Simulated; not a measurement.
# RbSbSe2, a composed functional: a self-consistent calculation at fixed positions

Program: an electronic-structure code (development build), plane waves with its own PAW datasets. The cell is a known structure type with other elements put in, at an estimated volume, with no exact symmetry. It was generated, and needn't be a real material.

## Input

Lengths are in Å, energies in eV and positions fractional. Keys for the starting density, mixing and convergence are left out.

```yaml
crystal:
  lattice:
    - [4.15476511, -0.10535463, -0.02776023]
    - [-2.168622, 3.67208306, 0.07374077]
    - [-2.15776632, 1.38356744, 7.68555793]
  atoms:
    - { symbol: Rb, position: [0.53791, 0.50695, 0.501642] }
    - { symbol: Sb, position: [0.968518, 0.957552, 0.004109] }
    - { symbol: Se, position: [0.204898, 0.784071, 0.689642] }
    - { symbol: Se, position: [0.822147, 0.332367, 0.250672] }
kpoints:
  mp_grid: { grid: [5, 5, 3], shift: [0.0, 0.0, 0.5] }
magnetization:
  spin_polarized: false
scf:
  occupations: { method: fermi_dirac }
  lower_state_search: "off"
hamiltonian:
  pseudopotentials: { kind: paw }
  xc:
    exchange: { pbe: { weight: 1.0, kappa: 0.811, mu: 0.1149 } }
    correlation: pbesol
basis:
  ecutwfc: 420
```

## Result

- Free energy: -20450.4735 eV per cell, -5112.6184 eV per atom (its zero depends on the PAW datasets)
- Energy extrapolated to zero smearing: -20450.4705 eV per cell
- Valence electrons: 56
- k-points at the start of the run: 38
- Spin: not polarised

Electrons near each atom are the smooth valence density's integral over a sphere (radii in Å: Rb 1.40, Sb 1.40, Se 1.40). The spheres may overlap, only waves up to 11 Å⁻¹ are summed, and the values aren't ionic charges.

| Atom | Electrons |
|---|---|
| Rb 1 | 7.69 |
| Sb 2 | 12.71 |
| Se 3 | 14.95 |
| Se 4 | 14.92 |

Long-wave Fourier components of the smooth valence density, as the integral over the cell of the density times exp(-iG·r), in electrons:

| h k l | d, Å | Re | Im |
|---|---|---|---|
| 0 0 1 | 7.648 | 0.08 | -1.24 |
| 0 0 2 | 3.824 | -5.86 | -9.14 |
| 1 -1 -1 | 3.649 | 4.38 | 0.50 |
| 0 1 0 | 3.553 | 1.10 | 4.08 |
| 1 0 0 | 3.486 | 13.3 | 2.29 |
| 0 1 1 | 3.480 | -7.59 | 6.02 |
| 1 -1 0 | 3.477 | -7.70 | -8.04 |
| 1 0 -1 | 3.363 | -8.12 | 7.19 |
| 1 -1 -2 | 3.136 | 35.4 | -3.00 |
| 0 1 -1 | 3.014 | 31.1 | -9.15 |
| 1 0 1 | 3.010 | 31.1 | 2.43 |
| 0 1 2 | 2.885 | 15.2 | 2.12 |
| 1 -1 1 | 2.834 | 11.9 | 3.73 |
| 1 0 -2 | 2.787 | 4.58 | 2.73 |

This state isn't known to be the ground state.
